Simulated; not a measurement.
# LiPt2NiO5, a composed functional: a self-consistent calculation at fixed positions

Program: an electronic-structure code (development build), plane waves with its own PAW datasets. The cell is a known structure type with other elements put in, then strained and with its atoms displaced. It was generated, and needn't be a real material.

## Input

Lengths are in Å, energies in eV and positions fractional. Keys for the starting density, mixing and convergence are left out.

```yaml
crystal:
  lattice:
    - [0.023437, 5.122661, -0.019]
    - [3.31569, 0.015128, 0.018507]
    - [1.641411, 2.587551, -5.010604]
  atoms:
    - { symbol: Li, position: [0.007749, 0.999147, 0.005072] }
    - { symbol: Pt, position: [0.716158, 0.175517, 0.614345] }
    - { symbol: Pt, position: [0.327673, 0.831583, 0.370478] }
    - { symbol: Ni, position: [0.486378, 0.446298, 0.010553] }
    - { symbol: O, position: [0.111543, 0.338376, 0.297806] }
    - { symbol: O, position: [0.613751, 0.362147, 0.260695] }
    - { symbol: O, position: [0.901956, 0.71291, 0.694228] }
    - { symbol: O, position: [0.397225, 0.601161, 0.704902] }
    - { symbol: O, position: [0.520748, 0.944833, 0.989078] }
kpoints:
  mp_grid: { grid: [4, 6, 4], shift: [0.5, 0.0, 0.0] }
magnetization:
  spin_polarized: false
scf:
  occupations: { method: fermi_dirac }
  lower_state_search: "off"
hamiltonian:
  pseudopotentials: { kind: paw }
  xc: { exchange: b88, correlation: pbe }
basis:
  ecutwfc: 420
```

## Result

- Free energy: -34007.7898 eV per cell, -3778.6433 eV per atom (its zero depends on the PAW datasets)
- Energy extrapolated to zero smearing: -34007.7043 eV per cell
- Valence electrons: 87
- k-points at the start of the run: 48
- Spin: not polarised

Electrons near each atom are the smooth valence density's integral over a sphere (radii in Å: Li 1.40, Pt 1.40, Ni 1.38, O 0.95). The spheres may overlap, only waves up to 11 Å⁻¹ are summed, and the values aren't ionic charges.

| Atom | Electrons |
|---|---|
| Li 1 | 2.45 |
| Pt 2 | 17.76 |
| Pt 3 | 17.61 |
| Ni 4 | 20.58 |
| O 5 | 5.77 |
| O 6 | 5.72 |
| O 7 | 5.77 |
| O 8 | 5.67 |
| O 9 | 6.20 |

Long-wave Fourier components of the smooth valence density, as its integral over the cell times exp(-iG·r), in electrons:

| h k l | d, Å | Re | Im |
|---|---|---|---|
| 0 0 1 | 5.010 | -2.84 | -2.03 |
| 1 0 1 | 4.575 | -30.8 | 1.61 |
| 1 0 0 | 4.547 | -28.0 | 0.49 |
| 0 1 0 | 3.158 | -6.48 | -3.48 |
| 0 1 1 | 3.137 | -12.9 | -1.97 |
| 1 0 2 | 2.808 | 5.18 | 0.40 |
| 1 1 1 | 2.795 | -12.5 | 5.62 |
| 1 0 -1 | 2.788 | 1.17 | -4.12 |
| 1 -1 0 | 2.772 | -5.83 | 0.94 |
| 2 0 1 | 2.561 | 19.9 | -3.62 |
| 0 0 2 | 2.505 | 5.13 | -3.02 |
| 1 1 0 | 2.446 | 21.4 | 4.18 |
| 1 -1 1 | 2.439 | 19.0 | -1.94 |
| 1 1 2 | 2.435 | 23.2 | -2.05 |

This state isn't known to be the ground state.
